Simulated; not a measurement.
# Ge2Ag2La2, a composed functional: a self-consistent calculation at fixed positions

Program: an electronic-structure code (development build), plane waves with its own PAW datasets. The cell matches entry 1509369 of the Crystallography Open Database, at 1.025 times its volume per atom.

## Input

Lengths are in Å, energies in eV and positions fractional. Keys for the starting density, mixing and convergence are left out.

```yaml
crystal:
  lattice:
    - [2.298208, 3.980613, 0.0]
    - [-2.298208, 3.980613, 0.0]
    - [0.0, 0.0, 7.962234]
  atoms:
    - { symbol: Ge, position: [0.3333, 0.3334, 0.4582] }
    - { symbol: Ge, position: [0.6666, 0.6667, 0.9582] }
    - { symbol: Ag, position: [0.3333, 0.3334, 0.0014] }
    - { symbol: Ag, position: [0.6666, 0.6667, 0.5014] }
    - { symbol: La, position: [0.0, 0.0, 0.25] }
    - { symbol: La, position: [0.0, 0.0, 0.75] }
kpoints:
  mp_grid: { grid: [3, 3, 1], shift: [0, 0, 0] }
magnetization:
  spin_polarized: false
scf:
  occupations: { method: cold, width: 0.0403 }
hamiltonian:
  pseudopotentials: { kind: paw }
  xc: { preset: r2scan0, exx: 0.335 }
basis:
  ecutwfc: 500
```

## Result

The hybrid ran on the mesh above. Its free energy and density were then corrected to a 5×5×3 mesh, by adding the change that an r2SCAN run showed between the two meshes.

- Free energy: -36343.4179 eV per cell, -6057.2363 eV per atom (its zero depends on the PAW datasets)
- Valence electrons: 88
- k-points at the start of the run: 4
- Spin: not polarised

Electrons near each atom are the smooth valence density's integral over a sphere (radii in Å: Ge 1.40, Ag 1.40, La 1.40). The spheres may overlap, only waves up to 11 Å⁻¹ are summed, and the values aren't ionic charges.

| Atom | Electrons |
|---|---|
| Ge 1 | 12.98 |
| Ge 2 | 12.98 |
| Ag 3 | 18.23 |
| Ag 4 | 18.23 |
| La 5 | 8.09 |
| La 6 | 8.09 |

Long-wave Fourier components of the smooth valence density, as the integral over the cell of the density times exp(-iG·r), in electrons:

| h k l | d, Å | Re | Im |
|---|---|---|---|
| 0 0 2 | 3.981 | 37.5 | 10.8 |
| 0 1 0 | 3.981 | -14.6 | 0.01 |
| 1 0 0 | 3.981 | -14.6 | -0.01 |
| 1 1 0 | 3.981 | -14.5 | 0.00 |
| 0 1 1 | 3.561 | -5.08 | -6.62 |
| 0 1 -1 | 3.561 | 5.08 | -6.62 |
| 1 0 1 | 3.561 | -5.08 | -6.62 |
| 1 0 -1 | 3.561 | 5.08 | -6.62 |
| 1 1 1 | 3.561 | 5.08 | 6.63 |
| 1 1 -1 | 3.561 | -5.08 | 6.63 |
| 0 1 2 | 2.815 | -27.1 | -4.48 |
| 0 1 -2 | 2.815 | -27.1 | 4.50 |
| 1 0 2 | 2.815 | -27.1 | -4.50 |
| 1 0 -2 | 2.815 | -27.1 | 4.48 |

This state isn't known to be the ground state.
